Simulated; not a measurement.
# Ir6TaZr, r2SCAN: a self-consistent calculation at fixed positions

Program: an electronic-structure code (development build), plane waves with its own PAW datasets. The cell is a crystal's, with a point defect. It was generated, and needn't be a real material.

## Input

Lengths are in Å, energies in eV and positions fractional. Keys for the starting density, mixing and convergence are left out.

```yaml
crystal:
  lattice:
    - [2.606989, 4.776487, 0.13184]
    - [-2.788995, 4.881568, 0.102699]
    - [0.023288, 0.108216, 4.393802]
  atoms:
    - { symbol: Ir, position: [0.854354, 0.801006, 0.2429] }
    - { symbol: Ir, position: [0.159977, 0.679934, 0.736257] }
    - { symbol: Ir, position: [0.342809, 0.818128, 0.267275] }
    - { symbol: Ir, position: [0.200444, 0.151144, 0.756221] }
    - { symbol: Ir, position: [0.829596, 0.343104, 0.275239] }
    - { symbol: Ir, position: [0.657822, 0.161973, 0.710155] }
    - { symbol: Ta, position: [0.320713, 0.340837, 0.218964] }
    - { symbol: Zr, position: [0.677141, 0.648124, 0.741404] }
kpoints:
  mp_grid: { grid: [4, 4, 4], shift: [0.5, 0.5, 0.0] }
magnetization:
  spin_polarized: false
scf:
  occupations: { method: fermi_dirac, width: 0.0113 }
  lower_state_search: "off"
hamiltonian:
  pseudopotentials: { kind: paw }
  xc: r2scan
basis:
  ecutwfc: 500
```

## Result

- Free energy: -85835.0088 eV per cell, -10729.3761 eV per atom (its zero depends on the PAW datasets)
- Energy extrapolated to zero smearing: -85835.0074 eV per cell
- Valence electrons: 127
- k-points at the start of the run: 32
- Spin: not polarised

Electrons near each atom are the smooth valence density's integral over a sphere (radii in Å: Ir 1.40, Ta 1.40, Zr 1.40). The spheres may overlap, only waves up to 11 Å⁻¹ are summed, and the values aren't ionic charges.

| Atom | Electrons |
|---|---|
| Ir 1 | 16.46 |
| Ir 2 | 16.46 |
| Ir 3 | 16.44 |
| Ir 4 | 16.40 |
| Ir 5 | 16.45 |
| Ir 6 | 16.42 |
| Ta 7 | 11.64 |
| Zr 8 | 10.73 |

Long-wave Fourier components of the smooth valence density, as its integral over the cell times exp(-iG·r), in electrons:

| h k l | d, Å | Re | Im |
|---|---|---|---|
| 1 1 0 | 4.822 | 1.73 | 0.94 |
| 0 1 0 | 4.786 | 1.11 | 2.58 |
| 1 0 0 | 4.631 | 3.22 | -2.46 |
| 0 0 1 | 4.390 | -5.43 | -0.86 |
| 1 1 1 | 3.329 | -11.9 | 0.80 |
| 0 1 1 | 3.257 | 7.12 | 5.57 |
| 1 0 1 | 3.241 | 7.98 | -5.89 |
| 0 1 -1 | 3.213 | -8.43 | -4.68 |
| 1 1 -1 | 3.169 | 3.47 | 0.96 |
| 1 0 -1 | 3.133 | -6.31 | -1.22 |
| 1 2 0 | 2.809 | -6.76 | 2.83 |
| 2 1 0 | 2.715 | -6.36 | 2.87 |
| 1 -1 0 | 2.696 | -7.69 | -6.60 |
| 2 2 0 | 2.411 | -25.7 | -0.96 |

This state isn't known to be the ground state.
